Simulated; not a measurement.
# LaGe3Ir, BLYP: a self-consistent calculation at fixed positions

Program: an electronic-structure code (development build), plane waves with its own PAW datasets. The cell is a known structure type with other elements put in, at an estimated volume. It was generated, and needn't be a real material.

## Input

Lengths are in Å, energies in eV and positions fractional. Keys for the starting density, mixing and convergence are left out.

```yaml
crystal:
  lattice:
    - [0.0, 4.383038, 0.0]
    - [4.383038, 0.0, 0.0]
    - [2.191519, 2.191519, -5.035678]
  atoms:
    - { symbol: La, position: [0.0, 0.0, 0.0] }
    - { symbol: Ge, position: [0.7615, 0.2615, 0.477] }
    - { symbol: Ge, position: [0.2615, 0.7615, 0.477] }
    - { symbol: Ir, position: [0.6553, 0.6553, 0.6894] }
    - { symbol: Ge, position: [0.4112, 0.4112, 0.1776] }
kpoints:
  mp_grid: { grid: [5, 5, 4], shift: [0.0, 0.0, 0.0] }
magnetization:
  spin_polarized: false
scf:
  occupations: { method: fermi_dirac }
  lower_state_search: "off"
hamiltonian:
  pseudopotentials: { kind: paw }
  xc: blyp
basis:
  ecutwfc: 420
```

## Result

- Free energy: -31148.0357 eV per cell, -6229.6071 eV per atom (its zero depends on the PAW datasets)
- Energy extrapolated to zero smearing: -31148.0068 eV per cell
- Valence electrons: 70
- k-points at the start of the run: 33
- Spin: not polarised

Electrons near each atom are the smooth valence density's integral over a sphere (radii in Å: La 1.40, Ge 1.40, Ir 1.40). The spheres may overlap, only waves up to 11 Å⁻¹ are summed, and the values aren't ionic charges.

| Atom | Electrons |
|---|---|
| La 1 | 8.26 |
| Ge 2 | 13.33 |
| Ge 3 | 13.33 |
| Ir 4 | 16.23 |
| Ge 5 | 13.27 |

Long-wave Fourier components of the smooth valence density, as its integral over the cell times exp(-iG·r), in electrons:

| h k l | d, Å | Re | Im |
|---|---|---|---|
| 0 0 1 | 5.036 | -16.3 | -1.30 |
| 0 1 0 | 4.019 | -10.6 | 4.53 |
| 0 1 1 | 4.019 | -10.6 | -4.53 |
| 1 0 0 | 4.019 | -10.6 | 4.53 |
| 1 0 1 | 4.019 | -10.6 | -4.53 |
| 1 1 1 | 3.099 | 4.63 | 0.00 |
| 1 -1 0 | 3.099 | 4.63 | 0.00 |
| 0 1 2 | 2.665 | 12.7 | 7.15 |
| 0 1 -1 | 2.665 | 12.7 | -7.15 |
| 1 0 2 | 2.665 | 12.7 | 7.15 |
| 1 0 -1 | 2.665 | 12.7 | -7.15 |
| 1 1 0 | 2.639 | 21.6 | -2.55 |
| 1 1 2 | 2.639 | 21.6 | 2.55 |
| 1 -1 1 | 2.639 | 21.6 | 2.55 |

This state isn't known to be the ground state.
